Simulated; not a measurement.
# Ca2Ni2Ga4, HSE06: a self-consistent calculation at fixed positions

Program: an electronic-structure code (development build), plane waves with its own PAW datasets. The cell is strained, with displaced atoms. It was generated, and needn't be a real material.

## Input

Lengths are in Å, energies in eV and positions fractional. Keys for the starting density, mixing and convergence are left out.

```yaml
crystal:
  lattice:
    - [4.1573, -0.113196, 0.183915]
    - [2.223205, -5.403158, 0.01179]
    - [-0.315417, -0.107662, -7.240377]
  atoms:
    - { symbol: Ca, position: [0.400733, 0.132796, 0.24039] }
    - { symbol: Ca, position: [0.533971, 0.860544, 0.71567] }
    - { symbol: Ni, position: [0.230067, 0.451999, 0.796286] }
    - { symbol: Ni, position: [0.697033, 0.535933, 0.279756] }
    - { symbol: Ga, position: [0.184276, 0.676184, 0.471125] }
    - { symbol: Ga, position: [0.830858, 0.330758, 0.970954] }
    - { symbol: Ga, position: [0.789089, 0.270285, 0.58861] }
    - { symbol: Ga, position: [0.125043, 0.701919, 0.031421] }
kpoints:
  mp_grid: { grid: [3, 2, 2], shift: [0, 0, 0] }
magnetization:
  spin_polarized: false
scf:
  occupations: { method: fermi_dirac, width: 0.0727 }
hamiltonian:
  pseudopotentials: { kind: paw }
  xc: hse06
basis:
  ecutwfc: 420
```

## Result

The hybrid ran on the mesh above. Its free energy and density were then corrected to a 5×4×3 mesh, by adding the change that a PBE run showed between the two meshes.

- Free energy: -30446.7245 eV per cell, -3805.8406 eV per atom (its zero depends on the PAW datasets)
- Valence electrons: 108
- k-points at the start of the run: 8
- Spin: not polarised

Electrons near each atom are the smooth valence density's integral over a sphere (radii in Å: Ca 1.40, Ni 1.38, Ga 1.40). The spheres may overlap, only waves up to 11 Å⁻¹ are summed, and the values aren't ionic charges.

| Atom | Electrons |
|---|---|
| Ca 1 | 8.41 |
| Ca 2 | 8.51 |
| Ni 3 | 17.80 |
| Ni 4 | 17.56 |
| Ga 5 | 11.95 |
| Ga 6 | 12.03 |
| Ga 7 | 11.89 |
| Ga 8 | 12.00 |

Long-wave Fourier components of the smooth valence density, as its integral over the cell times exp(-iG·r), in electrons:

| h k l | d, Å | Re | Im |
|---|---|---|---|
| 0 0 1 | 7.216 | 1.97 | 3.42 |
| 0 1 0 | 5.338 | -36.8 | -1.18 |
| 0 1 1 | 4.362 | 3.65 | -2.96 |
| 0 1 -1 | 4.225 | -12.7 | -3.29 |
| 1 1 0 | 3.936 | 9.86 | 0.51 |
| 1 0 0 | 3.789 | 3.90 | -0.93 |
| 0 0 2 | 3.608 | -6.21 | 4.42 |
| 1 1 -1 | 3.565 | 9.88 | 5.76 |
| 1 0 -1 | 3.491 | -4.99 | -10.5 |
| 1 1 1 | 3.355 | -21.1 | 0.99 |
| 1 0 1 | 3.233 | 20.6 | 0.70 |
| 0 1 2 | 3.037 | 3.05 | -10.2 |
| 0 1 -2 | 2.944 | 7.90 | 19.7 |
| 1 2 0 | 2.777 | -22.3 | -1.90 |

This state isn't known to be the ground state.
